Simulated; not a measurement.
# Br6Ti2Cs2, r2SCAN with spin-orbit coupling: a self-consistent calculation at fixed positions

Program: an electronic-structure code (development build), plane waves with its own PAW datasets. The cell matches entry 8103963 of the Crystallography Open Database, at 1.002 times its volume per atom.

## Input

Lengths are in Å, energies in eV and positions fractional. Keys for the starting density, mixing and convergence are left out.

```yaml
crystal:
  lattice:
    - [3.830645, 6.63487, 0.0]
    - [-3.830645, 6.63487, 0.0]
    - [0.0, 0.0, 6.361392]
  atoms:
    - { symbol: Br, position: [0.163, 0.163, 0.25] }
    - { symbol: Br, position: [0.837, 0.326, 0.75] }
    - { symbol: Br, position: [0.674, 0.163, 0.25] }
    - { symbol: Br, position: [0.837, 0.837, 0.75] }
    - { symbol: Br, position: [0.163, 0.674, 0.25] }
    - { symbol: Br, position: [0.326, 0.837, 0.75] }
    - { symbol: Ti, position: [0.0, 0.0, 0.0] }
    - { symbol: Ti, position: [0.0, 0.0, 0.5] }
    - { symbol: Cs, position: [0.3333, 0.3334, 0.75] }
    - { symbol: Cs, position: [0.6666, 0.6667, 0.25] }
kpoints:
  mp_grid: { grid: [3, 3, 3], shift: [0.0, 0.0, 0.0] }
magnetization:
  noncollinear: true
  spin_orbit: true
scf:
  occupations: { method: fermi_dirac }
hamiltonian:
  pseudopotentials: { kind: paw_fr }
  xc: r2scan
basis:
  ecutwfc: 500
```

## Result

- Free energy: -33105.6317 eV per cell, -3310.5632 eV per atom (its zero depends on the PAW datasets)
- Energy extrapolated to zero smearing: -33105.4344 eV per cell
- Valence electrons: 84
- k-points at the start of the run: 8
- Spin: spinor wavefunctions, with every site's spin moment under 0.01 μB

Electrons near each atom are the smooth valence density's integral over a sphere (radii in Å: Br 1.40, Ti 1.40, Cs 1.40). The spheres may overlap, only waves up to 11 Å⁻¹ are summed, and the values aren't ionic charges.

| Atom | Electrons |
|---|---|
| Br 1 | 6.16 |
| Br 2 | 6.16 |
| Br 3 | 6.16 |
| Br 4 | 6.16 |
| Br 5 | 6.16 |
| Br 6 | 6.16 |
| Ti 7 | 10.71 |
| Ti 8 | 10.71 |
| Cs 9 | 6.67 |
| Cs 10 | 6.67 |

Long-wave Fourier components of the smooth valence density, as its integral over the cell times exp(-iG·r), in electrons:

| h k l | d, Å | Re | Im |
|---|---|---|---|
| 0 1 0 | 6.635 | 21.0 | 0.00 |
| 1 0 0 | 6.635 | 21.0 | 0.00 |
| 1 1 0 | 6.635 | 21.0 | 0.00 |
| 0 1 1 | 4.592 | 1.30 | 0.00 |
| 0 1 -1 | 4.592 | -1.30 | 0.00 |
| 1 0 1 | 4.592 | 1.30 | 0.00 |
| 1 0 -1 | 4.592 | -1.30 | 0.00 |
| 1 1 1 | 4.592 | -1.30 | 0.00 |
| 1 1 -1 | 4.592 | 1.30 | 0.00 |
| 1 -1 0 | 3.831 | 17.7 | 0.01 |
| 1 2 0 | 3.831 | 17.7 | 0.00 |
| 2 1 0 | 3.831 | 17.7 | 0.00 |
| 0 2 0 | 3.317 | 1.94 | 0.00 |
| 2 0 0 | 3.317 | 1.94 | 0.00 |

A later search on this cell and these settings reached a state 143 meV per atom lower, so the state above isn't the ground state.
